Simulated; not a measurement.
# Pd2YbGa3, r2SCAN: a self-consistent calculation at fixed positions

Program: an electronic-structure code (development build), plane waves with its own PAW datasets. The cell is a known structure type with other elements put in, then strained and with its atoms displaced. It was generated, and needn't be a real material.

## Input

Lengths are in Å, energies in eV and positions fractional. Keys for the starting density, mixing and convergence are left out.

```yaml
crystal:
  lattice:
    - [5.198118, -0.035371, 0.048098]
    - [-2.629692, 4.792406, -0.09529]
    - [0.037913, -0.064843, 4.216885]
  atoms:
    - { symbol: Pd, position: [0.334721, 0.668899, 0.995644] }
    - { symbol: Pd, position: [0.666301, 0.335219, 0.004394] }
    - { symbol: Yb, position: [0.02037, 0.991457, 0.998151] }
    - { symbol: Ga, position: [0.488862, 0.983086, 0.50413] }
    - { symbol: Ga, position: [0.508592, 0.506848, 0.517263] }
    - { symbol: Ga, position: [0.000278, 0.502475, 0.515899] }
kpoints:
  mp_grid: { grid: [4, 4, 4], shift: [0.0, 0.0, 0.0] }
magnetization:
  spin_polarized: false
scf:
  occupations: { method: tetrahedron }
  lower_state_search: standard
hamiltonian:
  pseudopotentials: { kind: paw }
  xc: r2scan
basis:
  ecutwfc: 500
```

## Result

- Free energy: -39152.1161 eV per cell, -6525.3527 eV per atom (its zero depends on the PAW datasets)
- Valence electrons: 99
- k-points at the start of the run: 36
- Spin: not polarised

Electrons near each atom are the smooth valence density's integral over a sphere (radii in Å: Pd 1.40, Yb 1.40, Ga 1.40). The spheres may overlap, only waves up to 11 Å⁻¹ are summed, and the values aren't ionic charges.

| Atom | Electrons |
|---|---|
| Pd 1 | 17.55 |
| Pd 2 | 17.49 |
| Yb 3 | 21.97 |
| Ga 4 | 12.19 |
| Ga 5 | 12.29 |
| Ga 6 | 12.30 |

Long-wave Fourier components of the smooth valence density, as its integral over the cell times exp(-iG·r), in electrons:

| h k l | d, Å | Re | Im |
|---|---|---|---|
| 0 1 0 | 4.773 | -5.99 | 3.10 |
| 1 -1 0 | 4.589 | -6.07 | -3.64 |
| 1 0 0 | 4.540 | -6.10 | -2.68 |
| 0 0 1 | 4.215 | 16.4 | 2.71 |
| 0 1 -1 | 3.208 | 14.8 | 1.04 |
| 1 -1 1 | 3.152 | 13.4 | -3.27 |
| 0 1 1 | 3.113 | 13.3 | -1.96 |
| 1 0 1 | 3.091 | 14.3 | -2.06 |
| 1 0 -1 | 3.087 | 13.1 | -1.80 |
| 1 -1 -1 | 3.058 | 14.3 | -3.25 |
| 1 -2 0 | 2.729 | 28.0 | -1.91 |
| 1 1 0 | 2.698 | 28.1 | -3.68 |
| 2 -1 0 | 2.599 | 26.4 | -3.69 |
| 0 2 0 | 2.386 | 28.0 | 2.51 |

This state isn't known to be the ground state.
